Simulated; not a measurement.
# V2Cl2O2, a composed functional: a self-consistent calculation at fixed positions

Program: an electronic-structure code (development build), plane waves with its own PAW datasets. The cell matches entry 2106692 of the Crystallography Open Database, at 1.041 times its volume per atom.

## Input

Lengths are in Å, energies in eV and positions fractional. Keys for the starting density, mixing and convergence are left out.

```yaml
crystal:
  lattice:
    - [3.831516, 0.0, 0.0]
    - [0.0, 3.344974, 0.0]
    - [0.0, 0.0, 8.017801]
  atoms:
    - { symbol: V, position: [0.0, 0.5, 0.1148] }
    - { symbol: V, position: [0.5, 0.0, 0.8852] }
    - { symbol: Cl, position: [0.0, 0.0, 0.3279] }
    - { symbol: Cl, position: [0.5, 0.5, 0.6721] }
    - { symbol: O, position: [0.0, 0.0, 0.9542] }
    - { symbol: O, position: [0.5, 0.5, 0.0458] }
kpoints:
  mp_grid: { grid: [5, 5, 3], shift: [0.0, 0.0, 0.0] }
magnetization:
  spin_polarized: false
scf:
  occupations: { method: fermi_dirac }
  lower_state_search: "off"
hamiltonian:
  pseudopotentials: { kind: paw }
  xc:
    exchange: { pbe: { weight: 1.0, kappa: 0.743, mu: 0.1359 } }
    correlation: pbe
basis:
  ecutwfc: 420
```

## Result

- Free energy: -9017.1336 eV per cell, -1502.8556 eV per atom (its zero depends on the PAW datasets)
- Energy extrapolated to zero smearing: -9016.9517 eV per cell
- Valence electrons: 52
- k-points at the start of the run: 18
- Spin: not polarised

Electrons near each atom are the smooth valence density's integral over a sphere (radii in Å: V 1.40, Cl 1.28, O 0.95). The spheres may overlap, only waves up to 11 Å⁻¹ are summed, and the values aren't ionic charges.

| Atom | Electrons |
|---|---|
| V 1 | 12.46 |
| V 2 | 12.46 |
| Cl 3 | 6.21 |
| Cl 4 | 6.21 |
| O 5 | 5.69 |
| O 6 | 5.69 |

Long-wave Fourier components of the smooth valence density, as its integral over the cell times exp(-iG·r), in electrons:

| h k l | d, Å | Re | Im |
|---|---|---|---|
| 0 0 1 | 8.018 | 23.0 | 0.00 |
| 0 0 2 | 4.009 | 5.70 | 0.00 |
| 1 0 1 | 3.457 | 0.00 | -16.5 |
| 1 0 -1 | 3.457 | 0.00 | 16.5 |
| 0 1 1 | 3.087 | 0.00 | 7.22 |
| 0 1 -1 | 3.087 | 0.00 | -7.22 |
| 1 0 2 | 2.770 | 0.00 | -5.85 |
| 1 0 -2 | 2.770 | 0.00 | 5.85 |
| 0 0 3 | 2.673 | 2.65 | 0.00 |
| 0 1 2 | 2.568 | 0.00 | 23.2 |
| 0 1 -2 | 2.568 | 0.00 | -23.2 |
| 1 1 0 | 2.520 | -1.49 | 0.00 |
| 1 -1 0 | 2.520 | -1.49 | 0.00 |
| 1 1 1 | 2.404 | -5.39 | 0.00 |

This state isn't known to be the ground state.
